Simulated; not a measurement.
# Sm2Al4Si4, PBE: a self-consistent calculation at fixed positions

Program: an electronic-structure code (development build), plane waves with its own PAW datasets. The cell is strained, with displaced atoms. It was generated, and needn't be a real material.

## Input

Lengths are in Å, energies in eV and positions fractional. Keys for the starting density, mixing and convergence are left out.

```yaml
crystal:
  lattice:
    - [6.173016, 3.57175, 0.005453]
    - [-2.078207, 3.607318, -0.008492]
    - [4.136767, -0.027032, 6.621317]
  atoms:
    - { symbol: Sm, position: [0.018121, 0.985845, 0.99834] }
    - { symbol: Sm, position: [0.522709, 0.491855, 0.001455] }
    - { symbol: Al, position: [0.352961, 0.269467, 0.645528] }
    - { symbol: Al, position: [0.830489, 0.831236, 0.625419] }
    - { symbol: Al, position: [0.162708, 0.218126, 0.351391] }
    - { symbol: Al, position: [0.694822, 0.679506, 0.326206] }
    - { symbol: Si, position: [0.038309, 0.628516, 0.270985] }
    - { symbol: Si, position: [0.515361, 0.179635, 0.263223] }
    - { symbol: Si, position: [0.463565, 0.858239, 0.752654] }
    - { symbol: Si, position: [0.015631, 0.397523, 0.74019] }
kpoints:
  mp_grid: { grid: [3, 5, 3], shift: [0.0, 0.0, 0.0] }
magnetization:
  spin_polarized: false
scf:
  occupations: { method: fermi_dirac }
  lower_state_search: "off"
hamiltonian:
  pseudopotentials: { kind: paw }
  xc: pbe
basis:
  ecutwfc: 420
```

## Result

- Free energy: -21175.2734 eV per cell, -2117.5273 eV per atom (its zero depends on the PAW datasets)
- Energy extrapolated to zero smearing: -21174.4918 eV per cell
- Valence electrons: 60
- k-points at the start of the run: 23
- Spin: not polarised

Electrons near each atom are the smooth valence density's integral over a sphere (radii in Å: Sm 1.40, Al 1.40, Si 1.40). The spheres may overlap, only waves up to 11 Å⁻¹ are summed, and the values aren't ionic charges.

| Atom | Electrons |
|---|---|
| Sm 1 | 13.83 |
| Sm 2 | 13.80 |
| Al 3 | 2.40 |
| Al 4 | 2.22 |
| Al 5 | 2.38 |
| Al 6 | 2.23 |
| Si 7 | 3.75 |
| Si 8 | 3.59 |
| Si 9 | 3.59 |
| Si 10 | 3.55 |

Long-wave Fourier components of the smooth valence density, as the integral over the cell of the density times exp(-iG·r), in electrons:

| h k l | d, Å | Re | Im |
|---|---|---|---|
| 0 0 1 | 6.614 | 21.6 | -0.35 |
| 1 0 1 | 6.282 | 0.36 | 0.27 |
| 1 0 0 | 6.274 | 0.19 | -0.74 |
| 0 1 -1 | 3.976 | 0.55 | -0.35 |
| 0 1 0 | 3.966 | -0.77 | 0.18 |
| 1 0 2 | 3.753 | 0.57 | 1.75 |
| 1 0 -1 | 3.748 | -0.90 | 0.29 |
| 1 1 0 | 3.598 | 14.0 | -0.32 |
| 1 -1 1 | 3.592 | 14.0 | -4.22 |
| 2 0 1 | 3.566 | 16.3 | -4.86 |
| 0 0 2 | 3.307 | 12.4 | 0.38 |
| 1 1 -1 | 3.164 | 16.6 | -1.07 |
| 1 -1 2 | 3.163 | 20.8 | -3.86 |
| 1 1 1 | 3.157 | 22.0 | -1.90 |

This state isn't known to be the ground state. Spin polarisation was switched off, and a magnetic state may lie much lower.
